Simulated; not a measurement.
# K2P2N8H4, PBE: a self-consistent calculation at fixed positions

Program: an electronic-structure code (development build), plane waves with its own PAW datasets. The cell is a crystal's, with a point defect. It was generated, and needn't be a real material.

## Input

Lengths are in Å, energies in eV and positions fractional. Keys for the starting density, mixing and convergence are left out.

```yaml
crystal:
  lattice:
    - [-3.935083, 3.992481, 3.6517]
    - [3.888577, -3.852944, 3.45338]
    - [3.865984, 3.783846, -3.502955]
  atoms:
    - { symbol: K, position: [0.497272, 0.489085, 6.4e-05] }
    - { symbol: K, position: [0.236062, 0.735912, 0.491327] }
    - { symbol: P, position: [0.987112, 0.000437, 0.999696] }
    - { symbol: "N", position: [0.749956, 0.240304, 0.494298] }
    - { symbol: "N", position: [0.208374, 0.264311, 0.217462] }
    - { symbol: "N", position: [0.711123, 0.932743, 0.940414] }
    - { symbol: P, position: [0.067741, 0.991118, 0.758265] }
    - { symbol: "N", position: [0.013908, 0.791142, 0.071207] }
    - { symbol: "N", position: [0.532037, 0.255389, 0.561102] }
    - { symbol: "N", position: [0.033199, 0.474712, 0.726376] }
    - { symbol: "N", position: [0.695561, 0.964281, 0.453488] }
    - { symbol: "N", position: [0.747344, 0.310849, 0.266613] }
    - { symbol: H, position: [0.380439, 0.280977, 0.401598] }
    - { symbol: H, position: [0.735071, 0.132906, 0.104566] }
    - { symbol: H, position: [0.874771, 0.98284, 0.613316] }
    - { symbol: H, position: [0.005209, 0.639641, 0.897527] }
kpoints:
  mp_grid: { grid: [4, 4, 4], shift: [0.0, 0.0, 0.5] }
magnetization:
  spin_polarized: false
scf:
  occupations: { method: fermi_dirac }
  lower_state_search: "off"
hamiltonian:
  pseudopotentials: { kind: paw }
  xc: pbe
basis:
  ecutwfc: 420
```

## Result

- Free energy: -7703.5146 eV per cell, -481.4697 eV per atom (its zero depends on the PAW datasets)
- Energy extrapolated to zero smearing: -7703.3014 eV per cell
- Valence electrons: 72
- k-points at the start of the run: 32
- Spin: not polarised

Electrons near each atom are the smooth valence density's integral over a sphere (radii in Å: K 1.40, P 1.39, N 1.02, H 0.66). The spheres may overlap, only waves up to 11 Å⁻¹ are summed, and the values aren't ionic charges.

| Atom | Electrons |
|---|---|
| K 1 | 7.88 |
| K 2 | 7.89 |
| P 3 | 8.30 |
| N 4 | 4.83 |
| N 5 | 5.00 |
| N 6 | 4.93 |
| P 7 | 5.26 |
| N 8 | 4.96 |
| N 9 | 4.55 |
| N 10 | 4.51 |
| N 11 | 4.63 |
| N 12 | 4.59 |
| H 13 | 0.70 |
| H 14 | 0.73 |
| H 15 | 0.92 |
| H 16 | 0.73 |

Long-wave Fourier components of the smooth valence density, as its integral over the cell times exp(-iG·r), in electrons:

| h k l | d, Å | Re | Im |
|---|---|---|---|
| 1 -1 0 | 5.537 | -1.08 | -0.11 |
| 0 0 1 | 5.441 | -0.79 | -1.21 |
| 1 0 0 | 5.346 | 3.82 | 4.67 |
| 1 0 -1 | 5.269 | 3.31 | -2.70 |
| 0 1 0 | 5.204 | 3.07 | -4.44 |
| 0 1 -1 | 5.144 | 3.76 | 4.45 |
| 1 -1 1 | 3.885 | 20.2 | -1.20 |
| 1 -1 -1 | 3.877 | 21.9 | 0.66 |
| 1 1 -1 | 3.550 | -0.21 | 1.23 |
| 2 -1 0 | 3.189 | -8.64 | -5.62 |
| 2 -1 -1 | 3.171 | 6.36 | -3.81 |
| 1 0 1 | 3.139 | 3.50 | 3.23 |
| 0 1 1 | 3.107 | -6.45 | 4.53 |
| 1 -2 0 | 3.100 | 4.96 | 6.71 |

This state isn't known to be the ground state.
